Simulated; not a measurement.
# Fe4Sb8, a composed functional: a self-consistent calculation at fixed positions

Program: an electronic-structure code (development build), plane waves with its own PAW datasets. The cell is a slab in vacuum. It was generated, and needn't be a real material.

## Input

Lengths are in Å, energies in eV and positions fractional. Keys for the starting density, mixing and convergence are left out.

```yaml
crystal:
  lattice:
    - [7.151522, 0.0, 0.0]
    - [0.095869, 5.843864, 0.0]
    - [0.0, 0.0, 22.03335769]
  atoms:
    - { symbol: Fe, position: [0.091151, 0.990146, 0.42663336] }
    - { symbol: Fe, position: [0.300399, 0.976728, 0.56028595] }
    - { symbol: Fe, position: [0.606193, 0.478746, 0.42718139] }
    - { symbol: Fe, position: [0.839763, 0.489749, 0.56841893] }
    - { symbol: Sb, position: [0.82403, 0.181709, 0.48787064] }
    - { symbol: Sb, position: [0.028838, 0.172712, 0.6142213] }
    - { symbol: Sb, position: [0.357808, 0.826563, 0.40950611] }
    - { symbol: Sb, position: [0.589725, 0.826106, 0.51614439] }
    - { symbol: Sb, position: [0.34445, 0.31136, 0.48632818] }
    - { symbol: Sb, position: [0.522961, 0.31372, 0.60118435] }
    - { symbol: Sb, position: [0.86446, 0.720532, 0.3857787] }
    - { symbol: Sb, position: [0.108445, 0.705045, 0.52310155] }
kpoints:
  mp_grid: { grid: [3, 3, 1], shift: [0.0, 0.5, 0.0] }
magnetization:
  spin_polarized: false
scf:
  occupations: { method: fermi_dirac, width: 0.0155 }
  lower_state_search: "off"
hamiltonian:
  pseudopotentials: { kind: paw }
  xc: { exchange: { rpbe: 0.2, pbe: 0.8 }, correlation: lda }
efield:
  axis: 3
  dipole_correction: true
basis:
  ecutwfc: 420
```

## Result

- Free energy: -70383.1726 eV per cell, -5865.2644 eV per atom (its zero depends on the PAW datasets)
- Energy extrapolated to zero smearing: -70383.1635 eV per cell
- Valence electrons: 184
- k-points at the start of the run: 5
- Spin: not polarised

Electrons near each atom are the smooth valence density's integral over a sphere (radii in Å: Fe 1.40, Sb 1.40). The spheres may overlap, only waves up to 11 Å⁻¹ are summed, and the values aren't ionic charges.

| Atom | Electrons |
|---|---|
| Fe 1 | 16.07 |
| Fe 2 | 16.09 |
| Fe 3 | 15.65 |
| Fe 4 | 15.75 |
| Sb 5 | 13.26 |
| Sb 6 | 13.10 |
| Sb 7 | 13.33 |
| Sb 8 | 13.26 |
| Sb 9 | 13.26 |
| Sb 10 | 13.09 |
| Sb 11 | 13.10 |
| Sb 12 | 13.34 |

Long-wave Fourier components of the smooth valence density, as its integral over the cell times exp(-iG·r), in electrons:

| h k l | d, Å | Re | Im |
|---|---|---|---|
| 0 0 1 | 22.033 | -163 | 0.49 |
| 0 0 2 | 11.017 | 110 | -0.82 |
| 0 0 3 | 7.345 | -46.4 | 1.20 |
| 1 0 0 | 7.151 | 2.17 | -1.68 |
| 1 0 1 | 6.801 | 2.26 | 3.71 |
| 1 0 -1 | 6.801 | -2.49 | 1.26 |
| 1 0 2 | 5.998 | -7.44 | -6.52 |
| 1 0 -2 | 5.998 | -1.53 | -1.77 |
| 0 1 0 | 5.844 | 7.30 | 1.12 |
| 0 1 1 | 5.649 | 16.0 | -2.63 |
| 0 1 -1 | 5.649 | -29.3 | 0.14 |
| 0 0 4 | 5.508 | -5.60 | -2.19 |
| 0 1 2 | 5.162 | -27.3 | 4.26 |
| 0 1 -2 | 5.162 | 37.4 | -1.43 |

This state isn't known to be the ground state.
